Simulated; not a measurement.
# Cd3Li3, HSE06: a self-consistent calculation at fixed positions

Program: an electronic-structure code (development build), plane waves with its own PAW datasets. The cell is a crystal's, with a point defect. It was generated, and needn't be a real material.

## Input

Lengths are in Å, energies in eV and positions fractional. Keys for the starting density, mixing and convergence are left out.

```yaml
crystal:
  lattice:
    - [-0.081739, 3.763848, 3.872209]
    - [3.549728, -0.000936, 3.791406]
    - [3.564094, 3.697412, -0.015302]
  atoms:
    - { symbol: Cd, position: [0.627972, 0.630951, 0.603872] }
    - { symbol: Li, position: [0.107563, 0.650665, 0.606401] }
    - { symbol: Li, position: [0.713048, 0.603427, 0.093527] }
    - { symbol: Li, position: [0.598855, 0.135598, 0.557215] }
    - { symbol: Cd, position: [0.020762, 0.010528, 0.948351] }
    - { symbol: Cd, position: [0.260415, 0.251541, 0.229748] }
kpoints:
  mp_grid: { grid: [3, 3, 3], shift: [0, 0, 0] }
magnetization:
  spin_polarized: false
scf:
  occupations: { method: fermi_dirac }
hamiltonian:
  pseudopotentials: { kind: paw }
  xc: hse06
basis:
  ecutwfc: 420
```

## Result

The hybrid ran on the mesh above. Its free energy and density were then corrected to a 4×4×4 mesh, by adding the change that a PBE run showed between the two meshes.

- Free energy: -25388.9944 eV per cell, -4231.4991 eV per atom (its zero depends on the PAW datasets)
- Valence electrons: 69
- k-points at the start of the run: 14
- Spin: not polarised

Electrons near each atom are the smooth valence density's integral over a sphere (radii in Å: Cd 1.40, Li 1.40). The spheres may overlap, only waves up to 11 Å⁻¹ are summed, and the values aren't ionic charges.

| Atom | Electrons |
|---|---|
| Cd 1 | 18.88 |
| Li 2 | 2.83 |
| Li 3 | 2.89 |
| Li 4 | 2.90 |
| Cd 5 | 18.72 |
| Cd 6 | 18.72 |

Long-wave Fourier components of the smooth valence density, as its integral over the cell times exp(-iG·r), in electrons:

| h k l | d, Å | Re | Im |
|---|---|---|---|
| 1 0 0 | 4.382 | 3.18 | -4.52 |
| 0 0 1 | 4.279 | 2.53 | -0.11 |
| 0 1 0 | 4.260 | 3.35 | -3.88 |
| 1 1 1 | 4.253 | 21.8 | 25.4 |
| 1 1 0 | 3.838 | -2.11 | -15.0 |
| 1 0 1 | 3.730 | 2.91 | -10.9 |
| 0 1 1 | 3.596 | -0.46 | -11.1 |
| 2 1 1 | 2.698 | 13.4 | -1.31 |
| 1 0 -1 | 2.659 | 33.9 | -8.88 |
| 0 1 -1 | 2.653 | 34.0 | -8.00 |
| 1 -1 0 | 2.613 | 34.3 | -3.15 |
| 1 2 1 | 2.591 | 13.9 | -0.24 |
| 1 1 2 | 2.566 | 11.8 | 6.56 |
| 2 1 0 | 2.326 | 21.9 | 13.9 |

This state isn't known to be the ground state.
